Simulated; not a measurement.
# Au2Si2Ce, r2SCAN: a self-consistent calculation at fixed positions

Program: an electronic-structure code (development build), plane waves with its own PAW datasets. The cell is a slab in vacuum. It was generated, and needn't be a real material.

## Input

Lengths are in Å, energies in eV and positions fractional. Keys for the starting density, mixing and convergence are left out.

```yaml
crystal:
  lattice:
    - [5.781089, 0.0, 0.0]
    - [-2.604128, -5.283567, 0.0]
    - [0.0, 0.0, 15.732668]
  atoms:
    - { symbol: Au, position: [0.866241, 0.370648, 0.045604] }
    - { symbol: Au, position: [0.39183, 0.891487, 0.046307] }
    - { symbol: Si, position: [0.961633, 0.764108, 0.151343] }
    - { symbol: Si, position: [0.770235, 0.992764, 0.149208] }
    - { symbol: Ce, position: [0.364312, 0.366101, 0.149275] }
kpoints:
  mp_grid: { grid: [4, 4, 1], shift: [0.0, 0.5, 0.0] }
magnetization:
  spin_polarized: false
scf:
  occupations: { method: fermi_dirac }
  lower_state_search: standard
hamiltonian:
  pseudopotentials: { kind: paw }
  xc: r2scan
basis:
  ecutwfc: 500
```

## Result

- Free energy: -34192.0732 eV per cell, -6838.4146 eV per atom (its zero depends on the PAW datasets)
- Energy extrapolated to zero smearing: -34191.8919 eV per cell
- Valence electrons: 58
- k-points at the start of the run: 8
- Spin: not polarised

Electrons near each atom are the smooth valence density's integral over a sphere (radii in Å: Au 1.40, Si 1.40, Ce 1.40). The spheres may overlap, only waves up to 11 Å⁻¹ are summed, and the values aren't ionic charges.

| Atom | Electrons |
|---|---|
| Au 1 | 17.78 |
| Au 2 | 17.77 |
| Si 3 | 3.34 |
| Si 4 | 3.43 |
| Ce 5 | 9.18 |

Long-wave Fourier components of the smooth valence density, as the integral over the cell of the density times exp(-iG·r), in electrons:

| h k l | d, Å | Re | Im |
|---|---|---|---|
| 0 0 1 | 15.733 | 47.0 | -26.0 |
| 0 0 2 | 7.866 | 24.4 | -35.3 |
| 0 1 0 | 5.284 | -0.97 | -4.76 |
| 0 0 3 | 5.244 | 7.69 | -28.8 |
| 1 0 0 | 5.186 | -4.07 | -0.84 |
| 0 1 1 | 5.009 | -3.01 | -1.98 |
| 0 1 -1 | 5.009 | 2.75 | -4.88 |
| 1 -1 0 | 4.954 | -22.4 | -0.24 |
| 1 0 1 | 4.925 | -4.74 | 2.44 |
| 1 0 -1 | 4.925 | -1.43 | -2.22 |
| 1 -1 1 | 4.726 | -24.4 | 1.48 |
| 1 -1 -1 | 4.726 | -24.4 | -1.99 |
| 0 1 2 | 4.386 | -1.98 | 0.98 |
| 0 1 -2 | 4.386 | 5.36 | -1.97 |

This state isn't known to be the ground state. Spin polarisation was switched off, and a magnetic state may lie much lower.
